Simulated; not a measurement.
# ReCaBa2O6, r2SCAN +U: a self-consistent calculation at fixed positions

Program: an electronic-structure code (development build), plane waves with its own PAW datasets. The cell is a known structure type with other elements put in, at an estimated volume. It was generated, and needn't be a real material.

## Input

Lengths are in Å, energies in eV and positions fractional. Keys for the starting density, mixing and convergence are left out.

```yaml
crystal:
  lattice:
    - [0.0, 4.21636703, 4.21636703]
    - [4.21636703, 0.0, 4.21636703]
    - [4.21636703, 4.21636703, 0.0]
  symmetry: { detect: false, time_reversal: true }
  atoms:
    - { symbol: Re, position: [0.0, 0.0, 0.0], spin: 1.0 }
    - { symbol: Ca, position: [0.5, 0.5, 0.5] }
    - { symbol: Ba, position: [0.25, 0.25, 0.25] }
    - { symbol: Ba, position: [0.75, 0.75, 0.75] }
    - { symbol: O, position: [0.770374944, 0.229625056, 0.229625056] }
    - { symbol: O, position: [0.229625056, 0.770374944, 0.770374944] }
    - { symbol: O, position: [0.229625056, 0.770374944, 0.229625056] }
    - { symbol: O, position: [0.770374944, 0.229625056, 0.770374944] }
    - { symbol: O, position: [0.229625056, 0.229625056, 0.770374944] }
    - { symbol: O, position: [0.770374944, 0.770374944, 0.229625056] }
kpoints:
  mp_grid: { grid: [4, 4, 4], shift: [0.0, 0.0, 0.0] }
magnetization:
  spin_polarized: true
scf:
  occupations: { method: fermi_dirac }
hamiltonian:
  pseudopotentials: { kind: paw }
  xc: r2scan
  hubbard:
    projectors: all-electron-ortho-atomic
    sites: [{ species: Re, l: d, u_eff: 1.63 }]
basis:
  ecutwfc: 500
```

## Result

- Free energy: -28053.2107 eV per cell, -2805.3211 eV per atom (its zero depends on the PAW datasets)
- Energy extrapolated to zero smearing: -28053.1915 eV per cell
- Valence electrons: 81
- k-points at the start of the run: 36
- Spin: collinear
- Total spin moment of the cell: about 1.0 μB

Electrons near each atom are the smooth valence density's integral over a sphere (radii in Å: Re 1.40, Ca 1.40, Ba 1.40, O 0.95). The spheres may overlap, only waves up to 11 Å⁻¹ are summed, and the values aren't ionic charges. The spin moments are the program's own, from other spheres that don't overlap.

| Atom | Electrons | Spin moment, μB |
|---|---|---|
| Re 1 | 14.48 | 0.48 |
| Ca 2 | 8.76 | 0.01 |
| Ba 3 | 7.33 | 0.01 |
| Ba 4 | 7.33 | 0.01 |
| O 5 | 5.74 | 0.01 |
| O 6 | 5.74 | 0.01 |
| O 7 | 5.74 | 0.01 |
| O 8 | 5.74 | 0.01 |
| O 9 | 5.74 | 0.01 |
| O 10 | 5.74 | 0.01 |

Eigenvalues of the Hubbard occupation matrices (spin up; spin down):

- Re 1 5d: 0.43 0.43 0.47 0.47 0.91; 0.33 0.38 0.38 0.42 0.42

Long-wave Fourier components of the smooth valence density, as the integral over the cell of the density times exp(-iG·r), in electrons:

| h k l | d, Å | Re | Im |
|---|---|---|---|
| 0 0 1 | 4.869 | 7.86 | 0.00 |
| 0 1 0 | 4.869 | 7.88 | 0.00 |
| 1 0 0 | 4.869 | 7.88 | 0.00 |
| 1 1 1 | 4.869 | 7.88 | 0.00 |
| 0 1 1 | 4.216 | 17.6 | 0.00 |
| 1 0 1 | 4.216 | 17.6 | 0.00 |
| 1 1 0 | 4.216 | 17.6 | 0.00 |
| 0 1 -1 | 2.981 | 11.7 | 0.00 |
| 1 0 -1 | 2.981 | 11.7 | 0.00 |
| 1 1 2 | 2.981 | 11.7 | 0.00 |
| 1 2 1 | 2.981 | 11.8 | 0.00 |
| 1 -1 0 | 2.981 | 11.8 | 0.00 |
| 2 1 1 | 2.981 | 11.8 | 0.00 |
| 0 1 2 | 2.543 | 0.70 | 0.00 |

This state isn't known to be the ground state.
